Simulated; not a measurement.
# Si2O10Na2Sb2, r2SCAN: a self-consistent calculation at fixed positions

Program: an electronic-structure code (development build), plane waves with its own PAW datasets. The cell is a known structure type with other elements put in, at an estimated volume. It was generated, and needn't be a real material.

## Input

Lengths are in Å, energies in eV and positions fractional. Keys for the starting density, mixing and convergence are left out.

```yaml
crystal:
  lattice:
    - [3.349819, 4.428868, 0.0]
    - [3.349819, -4.428868, 0.0]
    - [2.999698, 0.0, -6.539855]
  atoms:
    - { symbol: Si, position: [0.3138, 0.6862, 0.75] }
    - { symbol: Si, position: [0.6862, 0.3138, 0.25] }
    - { symbol: O, position: [0.6297, 0.7581, 0.5891] }
    - { symbol: O, position: [0.2419, 0.3703, 0.9109] }
    - { symbol: O, position: [0.3703, 0.2419, 0.4109] }
    - { symbol: O, position: [0.7581, 0.6297, 0.0891] }
    - { symbol: Na, position: [0.3337, 0.6663, 0.25] }
    - { symbol: Na, position: [0.6663, 0.3337, 0.75] }
    - { symbol: Sb, position: [0.0, 0.0, 0.0] }
    - { symbol: Sb, position: [0.0, 0.0, 0.5] }
    - { symbol: O, position: [0.3107, 0.9075, 0.8845] }
    - { symbol: O, position: [0.0925, 0.6893, 0.6155] }
    - { symbol: O, position: [0.6893, 0.0925, 0.1155] }
    - { symbol: O, position: [0.9075, 0.3107, 0.3845] }
    - { symbol: O, position: [0.0772, 0.9228, 0.25] }
    - { symbol: O, position: [0.9228, 0.0772, 0.75] }
kpoints:
  mp_grid: { grid: [4, 4, 3], shift: [0.5, 0.5, 0.5] }
magnetization:
  spin_polarized: false
scf:
  occupations: { method: fermi_dirac, width: 0.0486 }
  lower_state_search: "off"
hamiltonian:
  pseudopotentials: { kind: paw }
  xc: r2scan
basis:
  ecutwfc: 500
```

## Result

- Free energy: -22948.4859 eV per cell, -1434.2804 eV per atom (its zero depends on the PAW datasets)
- Energy extrapolated to zero smearing: -22948.4859 eV per cell
- Valence electrons: 116
- k-points at the start of the run: 16
- Spin: not polarised

Electrons near each atom are the smooth valence density's integral over a sphere (radii in Å: Si 1.40, O 0.95, Na 1.40, Sb 1.40). The spheres may overlap, only waves up to 11 Å⁻¹ are summed, and the values aren't ionic charges.

| Atom | Electrons |
|---|---|
| Si 1 | 5.56 |
| Si 2 | 5.56 |
| O 3 | 5.86 |
| O 4 | 5.86 |
| O 5 | 5.86 |
| O 6 | 5.86 |
| Na 7 | 8.38 |
| Na 8 | 8.38 |
| Sb 9 | 14.07 |
| Sb 10 | 14.07 |
| O 11 | 5.83 |
| O 12 | 5.83 |
| O 13 | 5.83 |
| O 14 | 5.83 |
| O 15 | 5.88 |
| O 16 | 5.88 |

Long-wave Fourier components of the smooth valence density, as the integral over the cell of the density times exp(-iG·r), in electrons:

| h k l | d, Å | Re | Im |
|---|---|---|---|
| 0 1 0 | 5.018 | 21.6 | 0.00 |
| 1 0 0 | 5.018 | 21.6 | 0.00 |
| 0 1 1 | 4.870 | 5.41 | 0.00 |
| 1 0 1 | 4.870 | -5.41 | 0.00 |
| 1 -1 0 | 4.429 | 15.2 | 0.00 |
| 1 -1 1 | 3.667 | 2.07 | 0.00 |
| 1 -1 -1 | 3.667 | -2.07 | 0.00 |
| 0 1 -1 | 3.450 | -0.81 | 0.00 |
| 1 0 -1 | 3.450 | 0.81 | 0.00 |
| 0 1 2 | 3.308 | 34.2 | 0.00 |
| 1 0 2 | 3.308 | 34.2 | 0.00 |
| 0 0 2 | 3.270 | 3.37 | 0.00 |
| 1 1 0 | 3.045 | 31.5 | 0.00 |
| 1 1 2 | 2.916 | -5.39 | 0.00 |

This state isn't known to be the ground state.
